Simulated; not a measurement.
# NiMo2Si2, r2SCAN0: a self-consistent calculation at fixed positions

Program: an electronic-structure code (development build), plane waves with its own PAW datasets. The cell is a known structure type with other elements put in, then strained and with its atoms displaced. It was generated, and needn't be a real material.

## Input

Lengths are in Å, energies in eV and positions fractional. Keys for the starting density, mixing and convergence are left out.

```yaml
crystal:
  lattice:
    - [0.022344, -0.051424, 3.523647]
    - [3.989503, -2.564355, 1.823451]
    - [3.97424, 2.575358, -1.773775]
  atoms:
    - { symbol: Ni, position: [0.982828, 0.000398, 0.979906] }
    - { symbol: Mo, position: [0.486557, 0.714943, 0.705904] }
    - { symbol: Mo, position: [0.493487, 0.308464, 0.303781] }
    - { symbol: Si, position: [0.78802, 0.693002, 0.30812] }
    - { symbol: Si, position: [0.211694, 0.312787, 0.701837] }
kpoints:
  mp_grid: { grid: [4, 3, 3], shift: [0, 0, 0] }
magnetization:
  spin_polarized: false
scf:
  occupations: { method: cold, width: 0.0361 }
hamiltonian:
  pseudopotentials: { kind: paw }
  xc: r2scan0
basis:
  ecutwfc: 500
```

## Result

The hybrid ran on the mesh above. Its free energy and density were then corrected to a 6×4×4 mesh, by adding the change that an r2SCAN run showed between the two meshes.

- Free energy: -17052.6965 eV per cell, -3410.5393 eV per atom (its zero depends on the PAW datasets)
- Valence electrons: 54
- k-points at the start of the run: 19
- Spin: not polarised

Electrons near each atom are the smooth valence density's integral over a sphere (radii in Å: Ni 1.38, Mo 1.40, Si 1.40). The spheres may overlap, only waves up to 11 Å⁻¹ are summed, and the values aren't ionic charges.

| Atom | Electrons |
|---|---|
| Ni 1 | 18.06 |
| Mo 2 | 12.52 |
| Mo 3 | 12.56 |
| Si 4 | 4.21 |
| Si 5 | 4.26 |

Long-wave Fourier components of the smooth valence density, as its integral over the cell times exp(-iG·r), in electrons:

| h k l | d, Å | Re | Im |
|---|---|---|---|
| 0 0 1 | 4.293 | 7.84 | 2.21 |
| 0 1 0 | 4.281 | 8.07 | 0.42 |
| 0 1 1 | 3.982 | 3.06 | 3.39 |
| 1 1 0 | 3.236 | 16.7 | 1.49 |
| 1 0 -1 | 3.206 | 16.2 | 0.11 |
| 1 1 -1 | 2.936 | -0.34 | -0.56 |
| 1 0 0 | 2.857 | -0.61 | 0.54 |
| 0 1 -1 | 2.543 | 24.2 | -2.18 |
| 1 2 0 | 2.373 | 21.6 | 0.42 |
| 0 1 2 | 2.356 | 20.1 | 1.79 |
| 1 0 -2 | 2.353 | 21.3 | -0.53 |
| 0 2 1 | 2.350 | 20.0 | -0.09 |
| 1 1 1 | 2.335 | 20.6 | 2.33 |
| 1 -1 -1 | 2.308 | 20.9 | 1.35 |

This state isn't known to be the ground state.
